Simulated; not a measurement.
# Ag4Be8, r2SCAN: a self-consistent calculation at fixed positions

Program: an electronic-structure code (development build), plane waves with its own PAW datasets. The cell is strained, with displaced atoms. It was generated, and needn't be a real material.

## Input

Lengths are in Å, energies in eV and positions fractional. Keys for the starting density, mixing and convergence are left out.

```yaml
crystal:
  lattice:
    - [-3.200661, 0.0636, 3.186346]
    - [3.203893, -0.054499, 3.189578]
    - [-0.1181, 6.633413, 0.009101]
  atoms:
    - { symbol: Ag, position: [0.022712, 0.013065, 0.001404] }
    - { symbol: Ag, position: [0.470209, 0.498101, 0.499402] }
    - { symbol: Ag, position: [0.990304, 0.484808, 0.238829] }
    - { symbol: Ag, position: [0.517597, 0.987645, 0.767264] }
    - { symbol: Be, position: [0.997435, 0.253464, 0.636997] }
    - { symbol: Be, position: [0.492418, 0.731219, 0.115923] }
    - { symbol: Be, position: [0.242647, 0.478186, 0.879666] }
    - { symbol: Be, position: [0.750879, 0.011629, 0.395825] }
    - { symbol: Be, position: [0.247959, 0.015194, 0.375499] }
    - { symbol: Be, position: [0.726709, 0.523401, 0.879576] }
    - { symbol: Be, position: [0.99033, 0.773942, 0.622748] }
    - { symbol: Be, position: [0.498738, 0.248786, 0.123526] }
kpoints:
  mp_grid: { grid: [4, 4, 3], shift: [0.5, 0.0, 0.5] }
magnetization:
  spin_polarized: false
scf:
  occupations: { method: fermi_dirac, width: 0.0259 }
  lower_state_search: "off"
hamiltonian:
  pseudopotentials: { kind: paw }
  xc: r2scan
basis:
  ecutwfc: 500
```

## Result

- Free energy: -31161.4362 eV per cell, -2596.7863 eV per atom (its zero depends on the PAW datasets)
- Energy extrapolated to zero smearing: -31161.4332 eV per cell
- Valence electrons: 92
- k-points at the start of the run: 24
- Spin: not polarised

Electrons near each atom are the smooth valence density's integral over a sphere (radii in Å: Ag 1.40, Be 1.31). The spheres may overlap, only waves up to 11 Å⁻¹ are summed, and the values aren't ionic charges.

| Atom | Electrons |
|---|---|
| Ag 1 | 18.33 |
| Ag 2 | 18.25 |
| Ag 3 | 18.28 |
| Ag 4 | 18.32 |
| Be 5 | 2.05 |
| Be 6 | 2.05 |
| Be 7 | 2.08 |
| Be 8 | 1.97 |
| Be 9 | 2.01 |
| Be 10 | 2.10 |
| Be 11 | 2.00 |
| Be 12 | 2.07 |

Long-wave Fourier components of the smooth valence density, as its integral over the cell times exp(-iG·r), in electrons:

| h k l | d, Å | Re | Im |
|---|---|---|---|
| 0 0 1 | 6.630 | 3.16 | -0.04 |
| 0 1 0 | 4.520 | -0.01 | -1.97 |
| 1 0 0 | 4.515 | 0.09 | -2.45 |
| 1 0 1 | 3.781 | 24.4 | -25.6 |
| 0 1 -1 | 3.776 | 29.2 | -27.2 |
| 0 1 1 | 3.694 | 23.7 | 25.2 |
| 1 0 -1 | 3.685 | 26.0 | 26.7 |
| 0 0 2 | 3.315 | 0.79 | 0.86 |
| 1 -1 0 | 3.201 | 0.55 | 4.49 |
| 1 1 0 | 3.188 | -0.37 | -1.99 |
| 1 -1 1 | 2.924 | -3.95 | -2.35 |
| 1 1 1 | 2.876 | -4.59 | -5.69 |
| 1 1 -1 | 2.870 | 0.01 | -5.01 |
| 1 -1 -1 | 2.842 | 0.12 | -2.82 |

This state isn't known to be the ground state.
